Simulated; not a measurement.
# CoSe4SnCu2, PBE: a self-consistent calculation at fixed positions

Program: an electronic-structure code (development build), plane waves with its own PAW datasets. The cell is disordered. It was generated, and needn't be a real material.

## Input

Lengths are in Å, energies in eV and positions fractional. Keys for the starting density, mixing and convergence are left out.

```yaml
crystal:
  lattice:
    - [5.106734, 1.309015, -0.064945]
    - [0.572557, 6.888604, -0.172683]
    - [0.003281, 0.502013, 5.478832]
  atoms:
    - { symbol: Co, position: [0.110287, 0.900264, 0.267759] }
    - { symbol: Se, position: [0.176402, 0.487979, 0.583032] }
    - { symbol: Se, position: [0.704587, 0.269485, 0.445217] }
    - { symbol: Se, position: [0.668572, 0.684869, 0.36675] }
    - { symbol: Se, position: [0.46728, 0.110615, 0.085473] }
    - { symbol: Sn, position: [0.468286, 0.693864, 0.869505] }
    - { symbol: Cu, position: [0.910478, 0.287194, 0.936147] }
    - { symbol: Cu, position: [0.883312, 0.896753, 0.757967] }
kpoints:
  mp_grid: { grid: [4, 3, 4], shift: [0.0, 0.5, 0.5] }
magnetization:
  spin_polarized: false
scf:
  occupations: { method: fermi_dirac }
  lower_state_search: "off"
hamiltonian:
  pseudopotentials: { kind: paw }
  xc: pbe
basis:
  ecutwfc: 420
```

## Result

- Free energy: -46272.6832 eV per cell, -5784.0854 eV per atom (its zero depends on the PAW datasets)
- Energy extrapolated to zero smearing: -46272.5443 eV per cell
- Valence electrons: 133
- k-points at the start of the run: 24
- Spin: not polarised

Electrons near each atom are the smooth valence density's integral over a sphere (radii in Å: Co 1.39, Se 1.40, Sn 1.40, Cu 1.40). The spheres may overlap, only waves up to 11 Å⁻¹ are summed, and the values aren't ionic charges.

| Atom | Electrons |
|---|---|
| Co 1 | 15.96 |
| Se 2 | 14.75 |
| Se 3 | 14.69 |
| Se 4 | 14.77 |
| Se 5 | 14.70 |
| Sn 6 | 12.05 |
| Cu 7 | 18.02 |
| Cu 8 | 18.08 |

Long-wave Fourier components of the smooth valence density, as its integral over the cell times exp(-iG·r), in electrons:

| h k l | d, Å | Re | Im |
|---|---|---|---|
| 0 1 0 | 6.518 | 7.76 | 2.56 |
| 0 0 1 | 5.489 | 0.34 | 1.96 |
| 1 0 0 | 4.981 | 10.0 | 18.6 |
| 1 1 0 | 4.786 | 15.5 | -0.28 |
| 0 1 1 | 4.343 | 16.6 | -20.6 |
| 0 1 -1 | 4.068 | 19.2 | -1.05 |
| 1 0 -1 | 3.710 | 2.85 | -16.8 |
| 1 1 1 | 3.677 | -17.0 | -19.0 |
| 1 0 1 | 3.668 | -7.54 | 11.2 |
| 1 1 -1 | 3.542 | 9.91 | -16.2 |
| 1 -1 0 | 3.449 | -1.78 | 6.24 |
| 1 2 0 | 3.260 | 8.54 | 13.0 |
| 0 2 0 | 3.259 | -17.4 | 13.0 |
| 1 -1 -1 | 2.979 | 24.5 | -1.51 |

This state isn't known to be the ground state.
